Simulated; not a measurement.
# N8Zr6, r2SCAN: a self-consistent calculation at fixed positions

Program: an electronic-structure code (development build), plane waves with its own PAW datasets. The cell matches entry 1533301 of the Crystallography Open Database, at 1.044 times its volume per atom.

## Input

Lengths are in Å, energies in eV and positions fractional. Keys for the starting density, mixing and convergence are left out.

```yaml
crystal:
  lattice:
    - [-3.41856858, 3.41856858, 3.41856858]
    - [3.41856858, -3.41856858, 3.41856858]
    - [3.41856858, 3.41856858, -3.41856858]
  atoms:
    - { symbol: "N", position: [0.126, 0.126, 0.126] }
    - { symbol: "N", position: [0.874, 0.5, 0.0] }
    - { symbol: "N", position: [0.5, 0.0, 0.374] }
    - { symbol: "N", position: [0.0, 0.874, 0.5] }
    - { symbol: "N", position: [0.374, 0.5, 0.0] }
    - { symbol: "N", position: [0.626, 0.626, 0.626] }
    - { symbol: "N", position: [0.0, 0.374, 0.5] }
    - { symbol: "N", position: [0.5, 0.0, 0.874] }
    - { symbol: Zr, position: [0.25, 0.625, 0.375] }
    - { symbol: Zr, position: [0.375, 0.25, 0.625] }
    - { symbol: Zr, position: [0.75, 0.875, 0.125] }
    - { symbol: Zr, position: [0.125, 0.75, 0.875] }
    - { symbol: Zr, position: [0.625, 0.375, 0.25] }
    - { symbol: Zr, position: [0.875, 0.125, 0.75] }
kpoints:
  mp_grid: { grid: [4, 4, 4], shift: [0.0, 0.0, 0.0] }
magnetization:
  spin_polarized: false
scf:
  occupations: { method: fermi_dirac }
  lower_state_search: "off"
hamiltonian:
  pseudopotentials: { kind: paw }
  xc: r2scan
basis:
  ecutwfc: 500
```

## Result

- Free energy: -28273.0801 eV per cell, -2019.5057 eV per atom (its zero depends on the PAW datasets)
- Energy extrapolated to zero smearing: -28273.0797 eV per cell
- Valence electrons: 112
- k-points at the start of the run: 8
- Spin: not polarised

Electrons near each atom are the smooth valence density's integral over a sphere (radii in Å: N 1.02, Zr 1.40). The spheres may overlap, only waves up to 11 Å⁻¹ are summed, and the values aren't ionic charges.

| Atom | Electrons |
|---|---|
| N 1 | 4.98 |
| N 2 | 4.98 |
| N 3 | 4.98 |
| N 4 | 4.98 |
| N 5 | 4.98 |
| N 6 | 4.98 |
| N 7 | 4.98 |
| N 8 | 4.98 |
| Zr 9 | 10.18 |
| Zr 10 | 10.18 |
| Zr 11 | 10.18 |
| Zr 12 | 10.18 |
| Zr 13 | 10.18 |
| Zr 14 | 10.18 |

Long-wave Fourier components of the smooth valence density, as its integral over the cell times exp(-iG·r), in electrons:

| h k l | d, Å | Re | Im |
|---|---|---|---|
| 0 1 1 | 2.791 | 4.17 | 8.58 |
| 0 1 -2 | 2.791 | 4.17 | 8.58 |
| 0 2 -1 | 2.791 | -4.17 | 8.58 |
| 1 0 1 | 2.791 | 4.17 | 8.58 |
| 1 0 -2 | 2.791 | -4.17 | -8.58 |
| 1 1 0 | 2.791 | 4.17 | 8.58 |
| 1 1 -2 | 2.791 | -4.17 | -8.58 |
| 1 -2 0 | 2.791 | 4.17 | 8.58 |
| 1 -2 1 | 2.791 | -4.17 | -8.58 |
| 2 0 -1 | 2.791 | 4.17 | -8.58 |
| 2 -1 0 | 2.791 | -4.17 | 8.58 |
| 2 -1 -1 | 2.791 | -4.17 | 8.58 |
| 0 0 2 | 2.417 | 2.43 | 0.00 |
| 0 2 0 | 2.417 | 2.43 | 0.00 |

This state isn't known to be the ground state.
